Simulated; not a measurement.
# RbScS2, PBE: a self-consistent calculation at fixed positions

Program: an electronic-structure code (development build), plane waves with its own PAW datasets. The cell is a slab in vacuum. It was generated, and needn't be a real material.

## Input

Lengths are in Å, energies in eV and positions fractional. Keys for the starting density, mixing and convergence are left out.

```yaml
crystal:
  lattice:
    - [3.927345, 0.0, 0.0]
    - [2.037062, 3.453728, 0.0]
    - [0.0, 0.0, 20.80824143]
  atoms:
    - { symbol: Rb, position: [0.864056, 0.977268, 0.3699823] }
    - { symbol: Sc, position: [0.283192, 0.337533, 0.56989254] }
    - { symbol: S, position: [0.023059, 0.041936, 0.6300177] }
    - { symbol: S, position: [0.652596, 0.608332, 0.47563506] }
kpoints:
  mp_grid: { grid: [5, 5, 1], shift: [0.5, 0.0, 0.0] }
magnetization:
  spin_polarized: false
scf:
  occupations: { method: fermi_dirac }
hamiltonian:
  pseudopotentials: { kind: paw }
  xc: pbe
basis:
  ecutwfc: 420
efield:
  axis: 3
  dipole_correction: true
```

## Result

- Free energy: -7211.7861 eV per cell, -1802.9465 eV per atom (its zero depends on the PAW datasets)
- Energy extrapolated to zero smearing: -7211.7621 eV per cell
- Valence electrons: 32
- k-points at the start of the run: 13
- Spin: not polarised

Electrons near each atom are the smooth valence density's integral over a sphere (radii in Å: Rb 1.40, Sc 1.40, S 1.32). The spheres may overlap, only waves up to 11 Å⁻¹ are summed, and the values aren't ionic charges.

| Atom | Electrons |
|---|---|
| Rb 1 | 7.49 |
| Sc 2 | 9.40 |
| S 3 | 5.33 |
| S 4 | 5.21 |

Long-wave Fourier components of the smooth valence density, as its integral over the cell times exp(-iG·r), in electrons:

| h k l | d, Å | Re | Im |
|---|---|---|---|
| 0 0 1 | 20.808 | -25.7 | 1.66 |
| 0 0 2 | 10.404 | 11.2 | -3.61 |
| 0 0 3 | 6.936 | 2.53 | 5.29 |
| 0 0 4 | 5.202 | -8.88 | -5.88 |
| 0 0 5 | 4.162 | 7.46 | 4.88 |
| 0 0 6 | 3.468 | -2.69 | -2.24 |
| 0 1 0 | 3.454 | 1.85 | -3.99 |
| 1 1 0 | 3.445 | 0.45 | 4.18 |
| 0 1 1 | 3.407 | 4.27 | 1.04 |
| 0 1 -1 | 3.407 | -3.62 | 5.77 |
| 1 1 1 | 3.399 | 2.28 | -4.75 |
| 1 1 -1 | 3.399 | -0.55 | -1.02 |
| 1 0 0 | 3.383 | 3.10 | -0.89 |
| 1 0 1 | 3.339 | 4.94 | 0.99 |

This state isn't known to be the ground state.
